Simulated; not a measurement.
# Cl8Cu2Rb4, PBE: a self-consistent calculation at fixed positions

Program: an electronic-structure code (development build), plane waves with its own PAW datasets. The cell is a slab in vacuum. It was generated, and needn't be a real material.

## Input

Lengths are in Å, energies in eV and positions fractional. Keys for the starting density, mixing and convergence are left out.

```yaml
crystal:
  lattice:
    - [7.271846, 0.0, 0.0]
    - [0.02083, 7.340706, 0.0]
    - [0.0, 0.0, 22.78309775]
  atoms:
    - { symbol: Cl, position: [0.005333, 0.088437, 0.38694618] }
    - { symbol: Cl, position: [0.500497, 0.118582, 0.52733699] }
    - { symbol: Cl, position: [0.990392, 0.578488, 0.53185416] }
    - { symbol: Cl, position: [0.506664, 0.578914, 0.37614952] }
    - { symbol: Cl, position: [0.79197, 0.806477, 0.62414771] }
    - { symbol: Cl, position: [0.265938, 0.808331, 0.62691641] }
    - { symbol: Cl, position: [0.212876, 0.347064, 0.62435795] }
    - { symbol: Cl, position: [0.74781, 0.327931, 0.61533481] }
    - { symbol: Cu, position: [0.987503, 0.557207, 0.62453721], spin: 1.0 }
    - { symbol: Cu, position: [0.487183, 0.072349, 0.62305038], spin: 1.0 }
    - { symbol: Rb, position: [0.992391, 0.051188, 0.51862822] }
    - { symbol: Rb, position: [0.5145, 0.076036, 0.37800608] }
    - { symbol: Rb, position: [0.997434, 0.590098, 0.37308359] }
    - { symbol: Rb, position: [0.480503, 0.56813, 0.52021391] }
kpoints:
  mp_grid: { grid: [3, 3, 1], shift: [0.5, 0.0, 0.0] }
magnetization:
  spin_polarized: true
scf:
  occupations: { method: fermi_dirac }
hamiltonian:
  pseudopotentials: { kind: paw }
  xc: pbe
efield:
  axis: 3
  dipole_correction: true
  amplitude: 0.078
basis:
  ecutwfc: 420
```

## Result

- Free energy: -34971.3334 eV per cell, -2497.9524 eV per atom (its zero depends on the PAW datasets)
- Energy extrapolated to zero smearing: -34971.2411 eV per cell
- Valence electrons: 130
- k-points at the start of the run: 5
- Spin: collinear
- Total spin moment of the cell: about 0.9 μB

Electrons near each atom are the smooth valence density's integral over a sphere (radii in Å: Cl 1.28, Cu 1.40, Rb 1.40). The spheres may overlap, only waves up to 11 Å⁻¹ are summed, and the values aren't ionic charges. The spin moments are the program's own, from other spheres that don't overlap.

| Atom | Electrons | Spin moment, μB |
|---|---|---|
| Cl 1 | 6.19 | 0.00 |
| Cl 2 | 6.24 | 0.03 |
| Cl 3 | 6.29 | 0.08 |
| Cl 4 | 6.17 | 0.00 |
| Cl 5 | 6.16 | 0.07 |
| Cl 6 | 6.13 | 0.03 |
| Cl 7 | 6.18 | 0.06 |
| Cl 8 | 6.15 | 0.06 |
| Cu 9 | 18.56 | 0.33 |
| Cu 10 | 18.06 | 0.17 |
| Rb 11 | 7.46 | 0.00 |
| Rb 12 | 7.42 | 0.00 |
| Rb 13 | 7.42 | 0.00 |
| Rb 14 | 7.45 | 0.00 |

Long-wave Fourier components of the smooth valence density, as its integral over the cell times exp(-iG·r), in electrons:

| h k l | d, Å | Re | Im |
|---|---|---|---|
| 0 0 1 | 22.783 | -101 | 28.8 |
| 0 0 2 | 11.392 | 31.3 | -42.7 |
| 0 0 3 | 7.594 | 35.4 | 35.9 |
| 0 1 0 | 7.341 | -3.30 | -0.79 |
| 1 0 0 | 7.272 | 2.44 | 0.62 |
| 0 1 1 | 6.987 | 2.48 | -0.62 |
| 0 1 -1 | 6.987 | 1.69 | 3.23 |
| 1 0 1 | 6.928 | -0.76 | 1.34 |
| 1 0 -1 | 6.928 | -2.70 | -2.74 |
| 0 1 2 | 6.170 | -0.15 | 1.19 |
| 0 1 -2 | 6.170 | 1.30 | -5.52 |
| 1 0 2 | 6.129 | -0.85 | -1.80 |
| 1 0 -2 | 6.129 | 0.98 | 3.22 |
| 0 0 4 | 5.696 | -62.4 | -15.0 |

This state isn't known to be the ground state.
